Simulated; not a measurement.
# Ga2Mn2S4, PBE: a self-consistent calculation at fixed positions

Program: an electronic-structure code (development build), plane waves with its own PAW datasets. The cell is a known structure type with other elements put in, then strained and with its atoms displaced. It was generated, and needn't be a real material.

## Input

Lengths are in Å, energies in eV and positions fractional. Keys for the starting density, mixing and convergence are left out.

```yaml
crystal:
  lattice:
    - [3.155698, 5.18395, -0.000809]
    - [3.149092, -5.179934, 0.007539]
    - [1.953456, 0.004962, -4.609651]
  atoms:
    - { symbol: Ga, position: [0.007004, 0.021535, 0.734558] }
    - { symbol: Ga, position: [0.04607, 0.021209, 0.232763] }
    - { symbol: Mn, position: [0.354942, 0.63976, 0.745646] }
    - { symbol: Mn, position: [0.639324, 0.340822, 0.247701] }
    - { symbol: S, position: [0.292939, 0.10087, 0.859551] }
    - { symbol: S, position: [0.923742, 0.711662, 0.595421] }
    - { symbol: S, position: [0.719342, 0.93411, 0.09884] }
    - { symbol: S, position: [0.099313, 0.293922, 0.385446] }
kpoints:
  mp_grid: { grid: [4, 4, 4], shift: [0.5, 0.0, 0.0] }
magnetization:
  spin_polarized: false
scf:
  occupations: { method: fermi_dirac }
  lower_state_search: "off"
hamiltonian:
  pseudopotentials: { kind: paw }
  xc: pbe
basis:
  ecutwfc: 420
```

## Result

- Free energy: -18956.9133 eV per cell, -2369.6142 eV per atom (its zero depends on the PAW datasets)
- Energy extrapolated to zero smearing: -18956.5067 eV per cell
- Valence electrons: 80
- k-points at the start of the run: 32
- Spin: not polarised

Electrons near each atom are the smooth valence density's integral over a sphere (radii in Å: Ga 1.40, Mn 1.40, S 1.32). The spheres may overlap, only waves up to 11 Å⁻¹ are summed, and the values aren't ionic charges.

| Atom | Electrons |
|---|---|
| Ga 1 | 14.36 |
| Ga 2 | 14.10 |
| Mn 3 | 13.72 |
| Mn 4 | 13.75 |
| S 5 | 6.10 |
| S 6 | 5.76 |
| S 7 | 5.70 |
| S 8 | 6.09 |

Long-wave Fourier components of the smooth valence density, as its integral over the cell times exp(-iG·r), in electrons:

| h k l | d, Å | Re | Im |
|---|---|---|---|
| 1 -1 0 | 5.182 | 20.8 | -0.38 |
| 1 0 0 | 5.068 | 11.3 | -4.43 |
| 0 1 0 | 5.065 | 12.4 | -4.73 |
| 0 0 1 | 4.612 | -0.60 | 0.42 |
| 1 0 1 | 4.195 | 12.6 | 1.38 |
| 0 1 1 | 4.189 | -14.6 | -1.58 |
| 1 -1 1 | 3.448 | -15.9 | 1.49 |
| 1 -1 -1 | 3.442 | 15.9 | -0.94 |
| 1 1 1 | 3.050 | -0.46 | 0.47 |
| 2 -1 0 | 2.970 | 34.7 | -4.63 |
| 1 -2 0 | 2.968 | 35.4 | 0.70 |
| 0 1 -1 | 2.949 | 22.3 | -0.04 |
| 1 0 -1 | 2.948 | -19.7 | 0.38 |
| 1 1 0 | 2.904 | 30.3 | -2.85 |

This state isn't known to be the ground state.
